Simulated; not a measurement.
# O6K4Si2Li2, r2SCAN: a self-consistent calculation at fixed positions

Program: an electronic-structure code (development build), plane waves with its own PAW datasets. The cell is a known structure type with other elements put in, then strained and with its atoms displaced. It was generated, and needn't be a real material.

## Input

Lengths are in Å, energies in eV and positions fractional. Keys for the starting density, mixing and convergence are left out.

```yaml
crystal:
  lattice:
    - [4.49613, 3.118015, 0.040845]
    - [4.527353, -3.162999, 0.063424]
    - [1.562995, 0.018434, -7.479142]
  atoms:
    - { symbol: O, position: [0.903801, 0.57778, 0.909408] }
    - { symbol: O, position: [0.416273, 0.090155, 0.094516] }
    - { symbol: K, position: [0.000986, 0.993682, 0.995742] }
    - { symbol: Si, position: [0.494123, 0.211648, 0.221748] }
    - { symbol: Si, position: [0.785716, 0.516434, 0.780145] }
    - { symbol: Li, position: [0.553509, 0.735166, 0.031586] }
    - { symbol: Li, position: [0.265884, 0.452163, 0.96789] }
    - { symbol: K, position: [0.49645, 0.171114, 0.679532] }
    - { symbol: K, position: [0.839728, 0.506187, 0.319098] }
    - { symbol: O, position: [0.503896, 0.636317, 0.786547] }
    - { symbol: O, position: [0.364866, 0.489564, 0.213985] }
    - { symbol: O, position: [0.675142, 0.058382, 0.341485] }
    - { symbol: O, position: [0.932515, 0.330083, 0.666792] }
    - { symbol: K, position: [0.171157, 0.833856, 0.499787] }
kpoints:
  mp_grid: { grid: [4, 4, 3], shift: [0.5, 0.0, 0.5] }
magnetization:
  spin_polarized: false
scf:
  occupations: { method: fermi_dirac, width: 0.0144 }
  lower_state_search: "off"
hamiltonian:
  pseudopotentials: { kind: paw }
  xc: r2scan
basis:
  ecutwfc: 500
```

## Result

- Free energy: -11275.7175 eV per cell, -805.4084 eV per atom (its zero depends on the PAW datasets)
- Energy extrapolated to zero smearing: -11275.7170 eV per cell
- Valence electrons: 86
- k-points at the start of the run: 24
- Spin: not polarised

Electrons near each atom are the smooth valence density's integral over a sphere (radii in Å: O 0.95, K 1.40, Si 1.40, Li 1.40). The spheres may overlap, only waves up to 11 Å⁻¹ are summed, and the values aren't ionic charges.

| Atom | Electrons |
|---|---|
| O 1 | 6.04 |
| O 2 | 5.98 |
| K 3 | 7.91 |
| Si 4 | 9.36 |
| Si 5 | 9.83 |
| Li 6 | 3.45 |
| Li 7 | 3.35 |
| K 8 | 7.88 |
| K 9 | 7.88 |
| O 10 | 5.97 |
| O 11 | 5.97 |
| O 12 | 5.97 |
| O 13 | 6.01 |
| K 14 | 7.85 |

Long-wave Fourier components of the smooth valence density, as its integral over the cell times exp(-iG·r), in electrons:

| h k l | d, Å | Re | Im |
|---|---|---|---|
| 0 0 1 | 7.497 | 5.91 | 0.22 |
| 0 1 0 | 5.150 | -4.38 | -3.55 |
| 1 0 0 | 5.096 | -4.19 | 4.00 |
| 0 1 1 | 4.473 | -2.78 | -1.72 |
| 1 0 1 | 4.464 | -2.68 | 1.68 |
| 1 1 0 | 4.427 | -1.03 | 0.05 |
| 1 1 1 | 4.182 | 5.65 | 0.53 |
| 0 1 -1 | 4.048 | -0.72 | 5.78 |
| 1 0 -1 | 4.002 | 0.21 | -5.27 |
| 0 0 2 | 3.748 | -4.66 | 0.45 |
| 1 1 -1 | 3.525 | -14.4 | -1.09 |
| 1 0 2 | 3.204 | 2.83 | -0.42 |
| 0 1 2 | 3.197 | 3.39 | 1.88 |
| 1 1 2 | 3.180 | 6.96 | 0.20 |

This state isn't known to be the ground state.
